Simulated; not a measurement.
# Mn2, PBE: a self-consistent calculation at fixed positions

Program: an electronic-structure code (development build), plane waves with its own PAW datasets. The cell is a known structure type with other elements put in, at an estimated volume. It was generated, and needn't be a real material.

## Input

Lengths are in Å, energies in eV and positions fractional. Keys for the starting density, mixing and convergence are left out.

```yaml
crystal:
  lattice:
    - [2.89819141, 0.0, 0.0]
    - [0.0, 2.89819141, 0.0]
    - [0.0, 0.0, 2.89819141]
  atoms:
    - { symbol: Mn, position: [0.0, 0.0, 0.0], spin: 3.86, spin_axis: [0.0, 0.0, 1.0] }
    - { symbol: Mn, position: [0.5, 0.5, 0.5], spin: 3.86, spin_axis: [0.86603, 0.0, 0.5] }
kpoints:
  mp_grid: { grid: [6, 6, 6], shift: [0.0, 0.0, 0.0] }
magnetization:
  noncollinear: true
  spin_orbit: false
scf:
  occupations: { method: methfessel_paxton, width: 0.0555 }
hamiltonian:
  pseudopotentials: { kind: paw }
  xc: pbe
basis:
  ecutwfc: 420
```

## Result

The moments were held by a constraint that the input above leaves out: spin_locking {"lock_directions": true}.

- Free energy: -7797.2400 eV per cell, -3898.6200 eV per atom (its zero depends on the PAW datasets)
- Energy extrapolated to zero smearing: -7797.2398 eV per cell
- Valence electrons: 30
- k-points at the start of the run: 20
- Spin: spinor wavefunctions
- Total spin moment of the cell: about (1.1, 0.0, 2.0) μB

Electrons near each atom are the smooth valence density's integral over a sphere (radii in Å: Mn 1.40). The spheres may overlap, only waves up to 11 Å⁻¹ are summed, and the values aren't ionic charges. The spin moments are the program's own, under a smooth weight round each atom that overlaps its neighbours', so an atom can show some of a neighbour's spin and they needn't add up to the total.

| Atom | Electrons | Spin moment (x, y, z), μB |
|---|---|---|
| Mn 1 | 14.81 | 0.03, 0.00, 1.28 |
| Mn 2 | 14.81 | 1.09, 0.00, 0.66 |

Long-wave Fourier components of the smooth valence density, as its integral over the cell times exp(-iG·r), in electrons:

| h k l | d, Å | Re | Im |
|---|---|---|---|
| 0 1 1 | 2.049 | 15.2 | 0.00 |
| 0 1 -1 | 2.049 | 15.2 | 0.00 |
| 1 0 1 | 2.049 | 15.2 | 0.00 |
| 1 0 -1 | 2.049 | 15.2 | 0.00 |
| 1 1 0 | 2.049 | 15.2 | 0.00 |
| 1 -1 0 | 2.049 | 15.2 | 0.00 |
| 0 0 2 | 1.449 | 9.77 | 0.00 |
| 0 2 0 | 1.449 | 9.77 | 0.00 |
| 2 0 0 | 1.449 | 9.77 | 0.00 |
| 1 1 2 | 1.183 | 6.58 | 0.00 |
| 1 1 -2 | 1.183 | 6.58 | 0.00 |
| 1 2 1 | 1.183 | 6.58 | 0.00 |
| 1 2 -1 | 1.183 | 6.58 | 0.00 |
| 1 -2 1 | 1.183 | 6.58 | 0.00 |
